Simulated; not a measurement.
# Ca2Cr2O8, PBE: a self-consistent calculation at fixed positions

Program: an electronic-structure code (development build), plane waves with its own PAW datasets. The cell is a slab in vacuum. It was generated, and needn't be a real material.

## Input

Lengths are in Å, energies in eV and positions fractional. Keys for the starting density, mixing and convergence are left out.

```yaml
crystal:
  lattice:
    - [6.172081, 0.0, 0.0]
    - [-1.711294, 5.636167, 0.0]
    - [0.0, 0.0, 11.824883]
  atoms:
    - { symbol: Ca, position: [0.843412, 0.157384, 0.142556] }
    - { symbol: Ca, position: [0.23717, 0.751054, 0.246339] }
    - { symbol: Cr, position: [0.634314, 0.365295, 0.335032] }
    - { symbol: Cr, position: [0.454335, 0.560751, 0.049343] }
    - { symbol: O, position: [0.874035, 0.46247, 0.274368] }
    - { symbol: O, position: [0.986565, 0.993914, 0.305927] }
    - { symbol: O, position: [0.523828, 0.111498, 0.274784] }
    - { symbol: O, position: [0.61427, 0.386205, 0.053791] }
    - { symbol: O, position: [0.207063, 0.438992, 0.11376] }
    - { symbol: O, position: [0.470901, 0.534319, 0.337633] }
    - { symbol: O, position: [0.572891, 0.795071, 0.114268] }
    - { symbol: O, position: [0.0804, 0.907141, 0.076882] }
kpoints:
  mp_grid: { grid: [3, 3, 1], shift: [0.5, 0.0, 0.0] }
magnetization:
  spin_polarized: false
scf:
  occupations: { method: fermi_dirac }
  lower_state_search: "off"
hamiltonian:
  pseudopotentials: { kind: paw }
  xc: pbe
basis:
  ecutwfc: 420
```

## Result

- Free energy: -14926.1754 eV per cell, -1243.8480 eV per atom (its zero depends on the PAW datasets)
- Energy extrapolated to zero smearing: -14925.9273 eV per cell
- Valence electrons: 96
- k-points at the start of the run: 5
- Spin: not polarised

Electrons near each atom are the smooth valence density's integral over a sphere (radii in Å: Ca 1.40, Cr 1.40, O 0.95). The spheres may overlap, only waves up to 11 Å⁻¹ are summed, and the values aren't ionic charges.

| Atom | Electrons |
|---|---|
| Ca 1 | 8.52 |
| Ca 2 | 8.47 |
| Cr 3 | 16.28 |
| Cr 4 | 16.15 |
| O 5 | 5.76 |
| O 6 | 5.32 |
| O 7 | 5.73 |
| O 8 | 5.67 |
| O 9 | 5.67 |
| O 10 | 5.69 |
| O 11 | 5.79 |
| O 12 | 5.32 |

Long-wave Fourier components of the smooth valence density, as its integral over the cell times exp(-iG·r), in electrons:

| h k l | d, Å | Re | Im |
|---|---|---|---|
| 0 0 1 | 11.825 | 24.9 | -67.4 |
| 0 0 2 | 5.912 | -14.5 | -12.1 |
| 1 0 0 | 5.906 | -18.6 | 6.56 |
| 0 1 0 | 5.636 | -18.5 | -3.96 |
| 1 0 1 | 5.284 | 1.15 | 3.22 |
| 1 0 -1 | 5.284 | -11.2 | -13.8 |
| 0 1 1 | 5.088 | -9.91 | 15.1 |
| 0 1 -1 | 5.088 | -0.43 | -2.11 |
| 1 -1 0 | 4.840 | 3.51 | -0.98 |
| 1 -1 1 | 4.479 | 4.61 | 19.6 |
| 1 -1 -1 | 4.479 | 11.3 | 9.45 |
| 1 0 2 | 4.178 | -14.5 | -7.89 |
| 1 0 -2 | 4.178 | -0.42 | -0.43 |
| 0 1 2 | 4.080 | 0.41 | 1.36 |

This state isn't known to be the ground state.
